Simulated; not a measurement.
# IrIn2, a composed functional: a self-consistent calculation at fixed positions

Program: an electronic-structure code (development build), plane waves with its own PAW datasets. The cell is a known structure type with other elements put in, at an estimated volume. It was generated, and needn't be a real material.

## Input

Lengths are in Å, energies in eV and positions fractional. Keys for the starting density, mixing and convergence are left out.

```yaml
crystal:
  lattice:
    - [0.0, 3.408408, 3.408408]
    - [3.408408, 0.0, 3.408408]
    - [3.408408, 3.408408, 0.0]
  atoms:
    - { symbol: Ir, position: [0.0, 0.0, 0.0] }
    - { symbol: In, position: [0.25, 0.25, 0.25] }
    - { symbol: In, position: [0.75, 0.75, 0.75] }
kpoints:
  mp_grid: { grid: [5, 5, 5], shift: [0.0, 0.0, 0.0] }
magnetization:
  spin_polarized: false
scf:
  occupations: { method: gaussian, width: 0.0462 }
  lower_state_search: "off"
hamiltonian:
  pseudopotentials: { kind: paw }
  xc: { exchange: r2scan, correlation: pbesol }
basis:
  ecutwfc: 500
```

## Result

- Free energy: -23203.4476 eV per cell, -7734.4825 eV per atom (its zero depends on the PAW datasets)
- Energy extrapolated to zero smearing: -23203.4452 eV per cell
- Valence electrons: 43
- k-points at the start of the run: 10
- Spin: not polarised

Electrons near each atom are the smooth valence density's integral over a sphere (radii in Å: Ir 1.40, In 1.40). The spheres may overlap, only waves up to 11 Å⁻¹ are summed, and the values aren't ionic charges.

| Atom | Electrons |
|---|---|
| Ir 1 | 15.79 |
| In 2 | 11.31 |
| In 3 | 11.31 |

Long-wave Fourier components of the smooth valence density, as the integral over the cell of the density times exp(-iG·r), in electrons:

| h k l | d, Å | Re | Im |
|---|---|---|---|
| 0 0 1 | 3.936 | 12.4 | 0.00 |
| 0 1 0 | 3.936 | 12.4 | 0.00 |
| 1 0 0 | 3.936 | 12.4 | 0.00 |
| 1 1 1 | 3.936 | 12.4 | 0.00 |
| 0 1 1 | 3.408 | -5.44 | 0.00 |
| 1 0 1 | 3.408 | -5.44 | 0.00 |
| 1 1 0 | 3.408 | -5.44 | 0.00 |
| 0 1 -1 | 2.410 | 19.8 | 0.00 |
| 1 0 -1 | 2.410 | 19.8 | 0.00 |
| 1 1 2 | 2.410 | 19.8 | 0.00 |
| 1 2 1 | 2.410 | 19.8 | 0.00 |
| 1 -1 0 | 2.410 | 19.8 | 0.00 |
| 2 1 1 | 2.410 | 19.8 | 0.00 |
| 0 1 2 | 2.055 | 5.93 | 0.00 |

This state isn't known to be the ground state.
